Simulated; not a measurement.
# Pr2Se6Yb2, r2SCAN: a self-consistent calculation at fixed positions

Program: an electronic-structure code (development build), plane waves with its own PAW datasets. The cell is strained, with displaced atoms. It was generated, and needn't be a real material.

## Input

Lengths are in Å, energies in eV and positions fractional. Keys for the starting density, mixing and convergence are left out.

```yaml
crystal:
  lattice:
    - [4.160782, -0.027579, 0.07436]
    - [2.125219, -6.60272, -0.074568]
    - [-0.182751, -0.168961, -10.033587]
  atoms:
    - { symbol: Pr, position: [0.722034, 0.500425, 0.748229], spin: 2.0 }
    - { symbol: Pr, position: [0.241875, 0.498527, 0.24792], spin: -2.0 }
    - { symbol: Se, position: [0.350552, 0.283325, 0.932749] }
    - { symbol: Se, position: [0.629883, 0.703691, 0.440095] }
    - { symbol: Se, position: [0.624616, 0.710036, 0.062034] }
    - { symbol: Se, position: [0.36336, 0.295385, 0.54999] }
    - { symbol: Yb, position: [0.00841, 0.987514, 0.010831], spin: 1.0 }
    - { symbol: Yb, position: [0.998264, 0.012465, 0.509339], spin: -1.0 }
    - { symbol: Se, position: [0.124205, 0.819026, 0.744634] }
    - { symbol: Se, position: [0.873888, 0.157504, 0.261634] }
kpoints:
  mp_grid: { grid: [5, 3, 2], shift: [0.5, 0.0, 0.5] }
magnetization:
  spin_polarized: true
scf:
  occupations: { method: fermi_dirac, width: 0.0163 }
hamiltonian:
  pseudopotentials: { kind: paw }
  xc: r2scan
basis:
  ecutwfc: 500
```

## Result

- Free energy: -74397.7437 eV per cell, -7439.7744 eV per atom (its zero depends on the PAW datasets)
- Energy extrapolated to zero smearing: -74397.7405 eV per cell
- Valence electrons: 170
- k-points at the start of the run: 15
- Spin: collinear
- Total spin moment of the cell: about -0.1 μB

Electrons near each atom are the smooth valence density's integral over a sphere (radii in Å: Pr 1.40, Se 1.40, Yb 1.40). The spheres may overlap, only waves up to 11 Å⁻¹ are summed, and the values aren't ionic charges. The spin moments are the program's own, from other spheres that don't overlap.

| Atom | Electrons | Spin moment, μB |
|---|---|---|
| Pr 1 | 10.30 | 2.02 |
| Pr 2 | 10.27 | -2.05 |
| Se 3 | 15.08 | -0.01 |
| Se 4 | 15.03 | -0.01 |
| Se 5 | 15.15 | 0.03 |
| Se 6 | 15.10 | -0.03 |
| Yb 7 | 21.90 | 0.59 |
| Yb 8 | 21.98 | -0.65 |
| Se 9 | 15.21 | -0.03 |
| Se 10 | 15.19 | 0.01 |

Long-wave Fourier components of the smooth valence density, as its integral over the cell times exp(-iG·r), in electrons:

| h k l | d, Å | Re | Im |
|---|---|---|---|
| 0 0 1 | 10.024 | -2.33 | -0.62 |
| 0 1 0 | 6.586 | 21.4 | 0.82 |
| 0 1 1 | 5.592 | -3.73 | 2.40 |
| 0 1 -1 | 5.420 | 5.34 | 5.63 |
| 0 0 2 | 5.012 | 34.8 | -2.51 |
| 0 1 2 | 4.056 | 35.7 | -5.32 |
| 1 1 0 | 3.982 | 34.4 | -0.55 |
| 1 0 0 | 3.949 | 20.6 | -2.47 |
| 0 1 -2 | 3.924 | 25.3 | 2.39 |
| 1 1 -1 | 3.732 | 4.98 | 0.31 |
| 1 0 -1 | 3.732 | -17.1 | -1.46 |
| 1 1 1 | 3.670 | -9.99 | 0.67 |
| 1 0 1 | 3.619 | 16.7 | -2.85 |
| 0 0 3 | 3.341 | -0.16 | -1.44 |

This state isn't known to be the ground state. An open f shell has many self-consistent states, and a run often ends in a higher one.
